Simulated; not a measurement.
# Pr2O6Al2, revPBE: a self-consistent calculation at fixed positions

Program: an electronic-structure code (development build), plane waves with its own PAW datasets. The cell is strained, with displaced atoms. It was generated, and needn't be a real material.

## Input

Lengths are in Å, energies in eV and positions fractional. Keys for the starting density, mixing and convergence are left out.

```yaml
crystal:
  lattice:
    - [2.658183, 1.513975, 4.416023]
    - [-2.6839, 1.469646, 4.447584]
    - [-0.051248, -3.140415, 4.48749]
  atoms:
    - { symbol: Pr, position: [0.258172, 0.270737, 0.220843] }
    - { symbol: Pr, position: [0.750497, 0.717435, 0.762484] }
    - { symbol: O, position: [0.836738, 0.708835, 0.187645] }
    - { symbol: O, position: [0.18754, 0.809789, 0.740023] }
    - { symbol: O, position: [0.685697, 0.249183, 0.766618] }
    - { symbol: O, position: [0.221224, 0.305269, 0.735566] }
    - { symbol: O, position: [0.728443, 0.179347, 0.292362] }
    - { symbol: O, position: [0.28026, 0.775991, 0.21781] }
    - { symbol: Al, position: [0.997883, 0.985899, 0.953029] }
    - { symbol: Al, position: [0.520726, 0.506214, 0.454599] }
kpoints:
  mp_grid: { grid: [4, 4, 4], shift: [0.5, 0.5, 0.0] }
magnetization:
  spin_polarized: false
scf:
  occupations: { method: fermi_dirac }
  lower_state_search: "off"
hamiltonian:
  pseudopotentials: { kind: paw }
  xc: revpbe
basis:
  ecutwfc: 420
```

## Result

- Free energy: -18386.5998 eV per cell, -1838.6600 eV per atom (its zero depends on the PAW datasets)
- Energy extrapolated to zero smearing: -18386.1359 eV per cell
- Valence electrons: 68
- k-points at the start of the run: 32
- Spin: not polarised

Electrons near each atom are the smooth valence density's integral over a sphere (radii in Å: Pr 1.40, O 0.95, Al 1.40). The spheres may overlap, only waves up to 11 Å⁻¹ are summed, and the values aren't ionic charges.

| Atom | Electrons |
|---|---|
| Pr 1 | 10.44 |
| Pr 2 | 10.42 |
| O 3 | 5.89 |
| O 4 | 5.92 |
| O 5 | 5.81 |
| O 6 | 5.75 |
| O 7 | 5.73 |
| O 8 | 5.77 |
| Al 9 | 5.32 |
| Al 10 | 3.70 |

Long-wave Fourier components of the smooth valence density, as the integral over the cell of the density times exp(-iG·r), in electrons:

| h k l | d, Å | Re | Im |
|---|---|---|---|
| 1 1 1 | 4.449 | -1.22 | 0.42 |
| 0 0 1 | 4.407 | 3.69 | 0.81 |
| 1 0 0 | 4.370 | 1.57 | -0.56 |
| 0 1 0 | 4.342 | -0.80 | 0.27 |
| 0 1 1 | 3.861 | -3.74 | 1.51 |
| 1 0 1 | 3.788 | -3.18 | 0.74 |
| 1 1 0 | 3.763 | -3.63 | 5.25 |
| 1 1 2 | 2.738 | 1.22 | 1.75 |
| 1 2 1 | 2.697 | 2.89 | -0.28 |
| 1 0 -1 | 2.692 | 2.87 | -0.54 |
| 2 1 1 | 2.686 | 2.37 | 4.30 |
| 1 -1 0 | 2.671 | 1.27 | -4.81 |
| 0 1 -1 | 2.654 | 0.36 | 4.06 |
| 1 2 2 | 2.338 | -8.39 | -1.27 |

This state isn't known to be the ground state. Spin polarisation was switched off, and a magnetic state may lie much lower.
